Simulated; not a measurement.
# Bi2Tl2, HSE06: a self-consistent calculation at fixed positions

Program: an electronic-structure code (development build), plane waves with its own PAW datasets. The cell is a known structure type with other elements put in, then strained and with its atoms displaced. It was generated, and needn't be a real material.

## Input

Lengths are in Å, energies in eV and positions fractional. Keys for the starting density, mixing and convergence are left out.

```yaml
crystal:
  lattice:
    - [2.50494, 4.326638, 0.040576]
    - [-2.473392, 4.308424, 0.011933]
    - [0.046176, 0.048873, 8.075294]
  atoms:
    - { symbol: Bi, position: [0.328366, 0.338392, 0.383463] }
    - { symbol: Bi, position: [0.683737, 0.665353, 0.882205] }
    - { symbol: Tl, position: [0.33958, 0.336254, 0.00943] }
    - { symbol: Tl, position: [0.6653, 0.676978, 0.491691] }
kpoints:
  mp_grid: { grid: [3, 3, 1], shift: [0, 0, 0] }
magnetization:
  spin_polarized: false
scf:
  occupations: { method: gaussian, width: 0.2267 }
hamiltonian:
  pseudopotentials: { kind: paw }
  xc: hse06
basis:
  ecutwfc: 420
```

## Result

The hybrid ran on the mesh above. Its free energy and density were then corrected to a 4×4×3 mesh, by adding the change that a PBE run showed between the two meshes.

- Free energy: -47695.0039 eV per cell, -11923.7510 eV per atom (its zero depends on the PAW datasets)
- Valence electrons: 56
- k-points at the start of the run: 5
- Spin: not polarised

Electrons near each atom are the smooth valence density's integral over a sphere (radii in Å: Bi 1.40, Tl 1.40). The spheres may overlap, only waves up to 11 Å⁻¹ are summed, and the values aren't ionic charges.

| Atom | Electrons |
|---|---|
| Bi 1 | 12.84 |
| Bi 2 | 12.80 |
| Tl 3 | 11.26 |
| Tl 4 | 11.26 |

Long-wave Fourier components of the smooth valence density, as its integral over the cell times exp(-iG·r), in electrons:

| h k l | d, Å | Re | Im |
|---|---|---|---|
| 0 0 1 | 8.075 | -0.06 | -1.21 |
| 1 0 0 | 4.326 | -19.1 | 0.50 |
| 1 1 0 | 4.317 | -20.9 | 1.11 |
| 0 1 0 | 4.299 | -20.0 | 0.49 |
| 0 0 2 | 4.037 | 19.7 | 20.2 |
| 1 0 1 | 3.839 | -11.6 | -0.61 |
| 1 1 1 | 3.826 | 11.4 | 2.47 |
| 0 1 -1 | 3.801 | 10.8 | -3.09 |
| 0 1 1 | 3.789 | -11.7 | -1.96 |
| 1 1 -1 | 3.788 | -10.8 | 2.67 |
| 1 0 -1 | 3.788 | 12.1 | -2.45 |
| 1 0 2 | 2.975 | -9.32 | -6.72 |
| 1 1 2 | 2.967 | -6.68 | -7.90 |
| 0 1 -2 | 2.949 | -5.82 | 8.05 |

This state isn't known to be the ground state.
